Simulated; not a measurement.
# K4Sn2As4In6I6, a composed functional: a self-consistent calculation at fixed positions

Program: an electronic-structure code (development build), plane waves with its own PAW datasets. The cell is a stack of two films. It was generated, and needn't be a real material.

## Input

Lengths are in Å, energies in eV and positions fractional. Keys for the starting density, mixing and convergence are left out.

```yaml
crystal:
  lattice:
    - [5.483998, -0.035643, -0.146113]
    - [-2.698374, -6.88886, 0.104878]
    - [-0.501991, -0.089319, 20.294716]
  atoms:
    - { symbol: K, position: [0.597996, 0.174862, 0.054659] }
    - { symbol: K, position: [0.904851, 0.779661, 0.042998] }
    - { symbol: K, position: [0.948976, 0.875986, 0.333883] }
    - { symbol: K, position: [0.317687, 0.638897, 0.172392] }
    - { symbol: Sn, position: [0.886944, 0.266428, 0.255112] }
    - { symbol: Sn, position: [0.369721, 0.253364, 0.255717] }
    - { symbol: As, position: [0.163535, 0.331699, 0.370675] }
    - { symbol: As, position: [0.107585, 0.169561, 0.133484] }
    - { symbol: As, position: [0.753071, 0.48499, 0.222402] }
    - { symbol: As, position: [0.518355, 0.016645, 0.288649] }
    - { symbol: In, position: [0.261329, 0.799538, 0.55256] }
    - { symbol: In, position: [0.25787, 0.806633, 0.743943] }
    - { symbol: In, position: [0.240844, 0.78898, 0.925976] }
    - { symbol: In, position: [0.044176, 0.386058, 0.463531] }
    - { symbol: In, position: [0.04657, 0.387469, 0.648808] }
    - { symbol: In, position: [0.064649, 0.386059, 0.836132] }
    - { symbol: I, position: [0.488376, 0.29727, 0.55611] }
    - { symbol: I, position: [0.50325, 0.300289, 0.740953] }
    - { symbol: I, position: [0.487654, 0.301502, 0.929886] }
    - { symbol: I, position: [0.80211, 0.877322, 0.461987] }
    - { symbol: I, position: [0.784705, 0.874138, 0.653018] }
    - { symbol: I, position: [0.790457, 0.879866, 0.836072] }
kpoints:
  mp_grid: { grid: [4, 3, 1], shift: [0.0, 0.0, 0.5] }
magnetization:
  spin_polarized: false
scf:
  occupations: { method: gaussian, width: 0.1279 }
  lower_state_search: "off"
hamiltonian:
  pseudopotentials: { kind: paw }
  xc: { exchange: { pbe: 0.88, rpbe: 0.12 }, correlation: pbesol }
basis:
  ecutwfc: 420
```

## Result

- Free energy: -116479.3187 eV per cell, -5294.5145 eV per atom (its zero depends on the PAW datasets)
- Energy extrapolated to zero smearing: -116479.2856 eV per cell
- Valence electrons: 304
- k-points at the start of the run: 7
- Spin: not polarised

Electrons near each atom are the smooth valence density's integral over a sphere (radii in Å: K 1.40, Sn 1.40, As 1.40, In 1.40, I 1.40). The spheres may overlap, only waves up to 11 Å⁻¹ are summed, and the values aren't ionic charges.

| Atom | Electrons |
|---|---|
| K 1 | 7.94 |
| K 2 | 7.84 |
| K 3 | 7.97 |
| K 4 | 7.86 |
| Sn 5 | 12.98 |
| Sn 6 | 12.80 |
| As 7 | 14.40 |
| As 8 | 13.94 |
| As 9 | 14.80 |
| As 10 | 14.52 |
| In 11 | 11.25 |
| In 12 | 11.28 |
| In 13 | 11.30 |
| In 14 | 11.65 |
| In 15 | 11.26 |
| In 16 | 11.27 |
| I 17 | 15.07 |
| I 18 | 15.08 |
| I 19 | 15.15 |
| I 20 | 15.15 |
| I 21 | 15.08 |
| I 22 | 15.06 |

Long-wave Fourier components of the smooth valence density, as its integral over the cell times exp(-iG·r), in electrons:

| h k l | d, Å | Re | Im |
|---|---|---|---|
| 0 0 1 | 20.273 | -19.2 | -4.33 |
| 0 0 2 | 10.137 | -36.1 | 7.03 |
| 0 1 0 | 6.906 | 6.91 | -40.9 |
| 0 0 3 | 6.758 | -12.1 | 32.3 |
| 0 1 1 | 6.556 | -32.9 | 0.02 |
| 0 1 -1 | 6.518 | 33.4 | -1.86 |
| 0 1 2 | 5.733 | 3.13 | 25.5 |
| 0 1 -2 | 5.682 | 5.08 | 17.0 |
| 1 0 0 | 5.115 | 6.85 | -4.28 |
| 1 -1 0 | 5.070 | 11.1 | -1.30 |
| 0 0 4 | 5.068 | 16.7 | 2.45 |
| 1 0 -1 | 5.013 | -14.1 | 7.69 |
| 1 -1 -1 | 4.978 | -8.97 | -22.9 |
| 1 0 1 | 4.909 | -9.02 | -13.4 |

This state isn't known to be the ground state.
